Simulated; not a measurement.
# PbMnRh2, PBE +U: a self-consistent calculation at fixed positions

Program: an electronic-structure code (development build), plane waves with its own PAW datasets. The cell is strained, with displaced atoms. It was generated, and needn't be a real material.

## Input

Lengths are in Å, energies in eV and positions fractional. Keys for the starting density, mixing and convergence are left out.

```yaml
crystal:
  lattice:
    - [0.032272, 3.09318, 3.036056]
    - [3.168358, -0.040549, 3.108876]
    - [3.13957, 3.137213, -0.011761]
  atoms:
    - { symbol: Pb, position: [0.461094, 0.534582, 0.578718] }
    - { symbol: Mn, position: [0.960771, 0.031805, 0.037797] }
    - { symbol: Rh, position: [0.281985, 0.33307, 0.189812] }
    - { symbol: Rh, position: [0.717091, 0.665442, 0.828597] }
kpoints:
  mp_grid: { grid: [5, 5, 5], shift: [0.0, 0.0, 0.5] }
magnetization:
  spin_polarized: false
scf:
  occupations: { method: gaussian, width: 0.018 }
  lower_state_search: "off"
hamiltonian:
  pseudopotentials: { kind: paw }
  xc: pbe
  hubbard:
    projectors: all-electron-ortho-atomic
    sites:
      - { species: Mn, l: d, u_eff: 5.51 }
      - { species: Rh, l: d, u_eff: 1.15 }
basis:
  ecutwfc: 420
```

## Result

- Free energy: -28599.6997 eV per cell, -7149.9249 eV per atom (its zero depends on the PAW datasets)
- Energy extrapolated to zero smearing: -28599.6996 eV per cell
- Valence electrons: 63
- k-points at the start of the run: 63
- Spin: not polarised

Electrons near each atom are the smooth valence density's integral over a sphere (radii in Å: Pb 1.40, Mn 1.40, Rh 1.40). The spheres may overlap, only waves up to 11 Å⁻¹ are summed, and the values aren't ionic charges.

| Atom | Electrons |
|---|---|
| Pb 1 | 12.76 |
| Mn 2 | 14.62 |
| Rh 3 | 16.92 |
| Rh 4 | 16.87 |

Eigenvalues of the Hubbard occupation matrices (for one spin):

- Mn 2 3d: 0.08 0.15 0.72 0.92 0.98
- Rh 3 4d: 0.82 0.86 0.86 0.88 0.88
- Rh 4 4d: 0.81 0.85 0.87 0.87 0.89

Long-wave Fourier components of the smooth valence density, as its integral over the cell times exp(-iG·r), in electrons:

| h k l | d, Å | Re | Im |
|---|---|---|---|
| 0 1 0 | 3.654 | -9.95 | -0.43 |
| 0 0 1 | 3.609 | 13.8 | 0.90 |
| 1 1 1 | 3.591 | 10.5 | 1.45 |
| 1 0 0 | 3.541 | -2.41 | 0.66 |
| 0 1 1 | 3.137 | -6.60 | -8.54 |
| 1 0 1 | 3.135 | -3.44 | -0.68 |
| 1 1 0 | 3.077 | 1.78 | 0.59 |
| 0 1 -1 | 2.226 | 22.0 | 2.24 |
| 1 1 2 | 2.219 | 25.9 | -9.26 |
| 1 2 1 | 2.219 | 22.1 | -6.80 |
| 1 -1 0 | 2.216 | 26.7 | 5.80 |
| 1 0 -1 | 2.175 | 22.9 | 7.75 |
| 2 1 1 | 2.167 | 26.0 | -1.25 |
| 1 -1 1 | 1.904 | 11.5 | 1.12 |

A later search on this cell and these settings reached a lower state, so the state above isn't the ground state.
